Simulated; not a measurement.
# CdClO2, r2SCAN: a self-consistent calculation at fixed positions

Program: an electronic-structure code (development build), plane waves with its own PAW datasets. The cell is a known structure type with other elements put in, at an estimated volume. It was generated, and needn't be a real material.

## Input

Lengths are in Å, energies in eV and positions fractional. Keys for the starting density, mixing and convergence are left out.

```yaml
crystal:
  lattice:
    - [2.964392, 1.724773, 0.0]
    - [2.964392, -1.724773, 0.0]
    - [0.129118, 0.0, -5.870405]
  atoms:
    - { symbol: Cd, position: [0.0, 0.0, 0.0] }
    - { symbol: Cl, position: [0.5, 0.5, 0.5] }
    - { symbol: O, position: [0.3343, 0.3343, 0.2067] }
    - { symbol: O, position: [0.6657, 0.6657, 0.7933] }
kpoints:
  mp_grid: { grid: [6, 6, 3], shift: [0.0, 0.0, 0.0] }
magnetization:
  spin_polarized: false
scf:
  occupations: { method: cold, width: 0.0146 }
  lower_state_search: "off"
hamiltonian:
  pseudopotentials: { kind: paw }
  xc: r2scan
basis:
  ecutwfc: 500
```

## Result

- Free energy: -10484.6977 eV per cell, -2621.1744 eV per atom (its zero depends on the PAW datasets)
- Energy extrapolated to zero smearing: -10484.6977 eV per cell
- Valence electrons: 39
- k-points at the start of the run: 34
- Spin: not polarised

Electrons near each atom are the smooth valence density's integral over a sphere (radii in Å: Cd 1.40, Cl 1.28, O 0.95). The spheres may overlap, only waves up to 11 Å⁻¹ are summed, and the values aren't ionic charges.

| Atom | Electrons |
|---|---|
| Cd 1 | 18.62 |
| Cl 2 | 6.04 |
| O 3 | 5.50 |
| O 4 | 5.50 |

Long-wave Fourier components of the smooth valence density, as its integral over the cell times exp(-iG·r), in electrons:

| h k l | d, Å | Re | Im |
|---|---|---|---|
| 0 0 1 | 5.870 | 14.8 | 0.00 |
| 0 1 0 | 2.981 | 5.69 | 0.00 |
| 1 0 0 | 2.981 | 5.69 | 0.00 |
| 1 1 0 | 2.964 | 12.3 | 0.00 |
| 0 0 2 | 2.935 | 9.14 | 0.00 |
| 0 1 1 | 2.670 | 7.30 | 0.00 |
| 1 0 1 | 2.670 | 7.30 | 0.00 |
| 1 1 1 | 2.669 | 15.2 | 0.00 |
| 0 1 -1 | 2.646 | 20.5 | 0.00 |
| 1 0 -1 | 2.646 | 20.5 | 0.00 |
| 1 1 -1 | 2.623 | 1.93 | 0.00 |
| 1 1 2 | 2.109 | 17.5 | 0.00 |
| 0 1 2 | 2.103 | 8.07 | 0.00 |
| 1 0 2 | 2.103 | 8.07 | 0.00 |

This state isn't known to be the ground state.
